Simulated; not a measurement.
# DyHf, LDA with spin-orbit coupling: a self-consistent calculation at fixed positions

Program: an electronic-structure code (development build), plane waves with its own PAW datasets. The cell is a known structure type with other elements put in, at an estimated volume. It was generated, and needn't be a real material.

## Input

Lengths are in Å, energies in eV and positions fractional. Keys for the starting density, mixing and convergence are left out.

```yaml
crystal:
  lattice:
    - [0.0, 3.00962645, 3.00962645]
    - [3.00962645, 0.0, 3.00962645]
    - [3.00962645, 3.00962645, 0.0]
  atoms:
    - { symbol: Dy, position: [0.0, 0.0, 0.0], spin: 5, spin_axis: [0.16898, -0.7788, 0.60409] }
    - { symbol: Hf, position: [0.5, 0.5, 0.5] }
kpoints:
  mp_grid: { grid: [5, 5, 5], shift: [0.0, 0.0, 0.0] }
magnetization:
  noncollinear: true
  spin_orbit: true
scf:
  occupations: { method: fermi_dirac }
hamiltonian:
  pseudopotentials: { kind: paw_fr }
  xc: lda
basis:
  ecutwfc: 420
```

## Result

- Free energy: -25894.7407 eV per cell, -12947.3703 eV per atom (its zero depends on the PAW datasets)
- Energy extrapolated to zero smearing: -25894.5766 eV per cell
- Valence electrons: 46
- k-points at the start of the run: 63
- Spin: spinor wavefunctions
- Total spin moment of the cell: about (2.5, -2.9, 2.8) μB

Electrons near each atom are the smooth valence density's integral over a sphere (radii in Å: Dy 1.40, Hf 1.40). The spheres may overlap, only waves up to 11 Å⁻¹ are summed, and the values aren't ionic charges. The spin moments are the program's own, under a smooth weight round each atom that overlaps its neighbours', so an atom can show some of a neighbour's spin and they needn't add up to the total.

| Atom | Electrons | Spin moment (x, y, z), μB |
|---|---|---|
| Dy 1 | 18.04 | 2.32, -2.79, 2.67 |
| Hf 2 | 24.02 | 0.00, -0.01, 0.01 |

Long-wave Fourier components of the smooth valence density, as its integral over the cell times exp(-iG·r), in electrons:

| h k l | d, Å | Re | Im |
|---|---|---|---|
| 0 1 0 | 3.475 | -5.10 | 0.00 |
| 1 0 0 | 3.475 | -5.10 | 0.00 |
| 0 0 1 | 3.475 | -5.10 | 0.00 |
| 1 1 1 | 3.475 | -5.10 | 0.00 |
| 0 1 1 | 3.010 | 29.9 | 0.00 |
| 1 0 1 | 3.010 | 29.9 | 0.00 |
| 1 1 0 | 3.010 | 29.9 | 0.00 |
| 0 1 -1 | 2.128 | 22.3 | 0.00 |
| 1 0 -1 | 2.128 | 22.3 | 0.00 |
| 1 1 2 | 2.128 | 22.3 | 0.00 |
| 1 2 1 | 2.128 | 22.3 | 0.00 |
| 1 -1 0 | 2.128 | 22.3 | 0.00 |
| 2 1 1 | 2.128 | 22.3 | 0.00 |
| 0 2 1 | 1.815 | -3.24 | 0.00 |

This state isn't known to be the ground state. An open f shell has many self-consistent states, and a run often ends in a higher one.
